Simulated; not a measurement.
# In2V2O8, r2SCAN: a self-consistent calculation at fixed positions

Program: an electronic-structure code (development build), plane waves with its own PAW datasets. The cell matches entry 4336636 of the Crystallography Open Database, at 1.020 times its volume per atom.

## Input

Lengths are in Å, energies in eV and positions fractional. Keys for the starting density, mixing and convergence are left out.

```yaml
crystal:
  lattice:
    - [4.74509724, 0.0, 0.0]
    - [0.0, 5.49501185, 0.0]
    - [-0.32708356, 0.0, 4.92449292]
  atoms:
    - { symbol: In, position: [0.5, 0.711, 0.25] }
    - { symbol: In, position: [0.5, 0.289, 0.75] }
    - { symbol: V, position: [0.0, 0.159, 0.25] }
    - { symbol: V, position: [0.0, 0.841, 0.75] }
    - { symbol: O, position: [0.214, 0.861, 0.492] }
    - { symbol: O, position: [0.786, 0.861, 0.008] }
    - { symbol: O, position: [0.786, 0.139, 0.508] }
    - { symbol: O, position: [0.214, 0.139, 0.992] }
    - { symbol: O, position: [0.242, 0.407, 0.399] }
    - { symbol: O, position: [0.758, 0.407, 0.101] }
    - { symbol: O, position: [0.758, 0.593, 0.601] }
    - { symbol: O, position: [0.242, 0.593, 0.899] }
kpoints:
  mp_grid: { grid: [4, 4, 4], shift: [0.0, 0.5, 0.0] }
magnetization:
  spin_polarized: false
scf:
  occupations: { method: cold, width: 0.07 }
  lower_state_search: "off"
hamiltonian:
  pseudopotentials: { kind: paw }
  xc: r2scan
basis:
  ecutwfc: 500
```

## Result

- Free energy: -21607.5689 eV per cell, -1800.6307 eV per atom (its zero depends on the PAW datasets)
- Energy extrapolated to zero smearing: -21607.5689 eV per cell
- Valence electrons: 100
- k-points at the start of the run: 20
- Spin: not polarised

Electrons near each atom are the smooth valence density's integral over a sphere (radii in Å: In 1.40, V 1.40, O 0.95). The spheres may overlap, only waves up to 11 Å⁻¹ are summed, and the values aren't ionic charges.

| Atom | Electrons |
|---|---|
| In 1 | 11.70 |
| In 2 | 11.70 |
| V 3 | 14.15 |
| V 4 | 14.15 |
| O 5 | 5.85 |
| O 6 | 5.85 |
| O 7 | 5.85 |
| O 8 | 5.85 |
| O 9 | 5.68 |
| O 10 | 5.68 |
| O 11 | 5.68 |
| O 12 | 5.68 |

Long-wave Fourier components of the smooth valence density, as its integral over the cell times exp(-iG·r), in electrons:

| h k l | d, Å | Re | Im |
|---|---|---|---|
| 0 1 0 | 5.495 | 2.10 | 0.00 |
| 1 0 0 | 4.735 | 6.75 | 0.00 |
| 0 1 1 | 3.667 | -4.51 | 0.00 |
| 0 1 -1 | 3.667 | 4.51 | 0.00 |
| 1 1 0 | 3.587 | 15.9 | 0.00 |
| 1 -1 0 | 3.587 | 15.9 | 0.00 |
| 1 1 -1 | 2.971 | 22.7 | 0.00 |
| 1 -1 -1 | 2.971 | -22.7 | 0.00 |
| 1 1 1 | 2.832 | -32.3 | 0.00 |
| 1 -1 1 | 2.832 | 32.3 | 0.00 |
| 0 2 0 | 2.748 | -15.1 | 0.00 |
| 0 0 2 | 2.462 | -6.35 | 0.00 |
| 0 2 1 | 2.399 | -9.17 | 0.00 |
| 0 2 -1 | 2.399 | 9.17 | 0.00 |

This state isn't known to be the ground state.
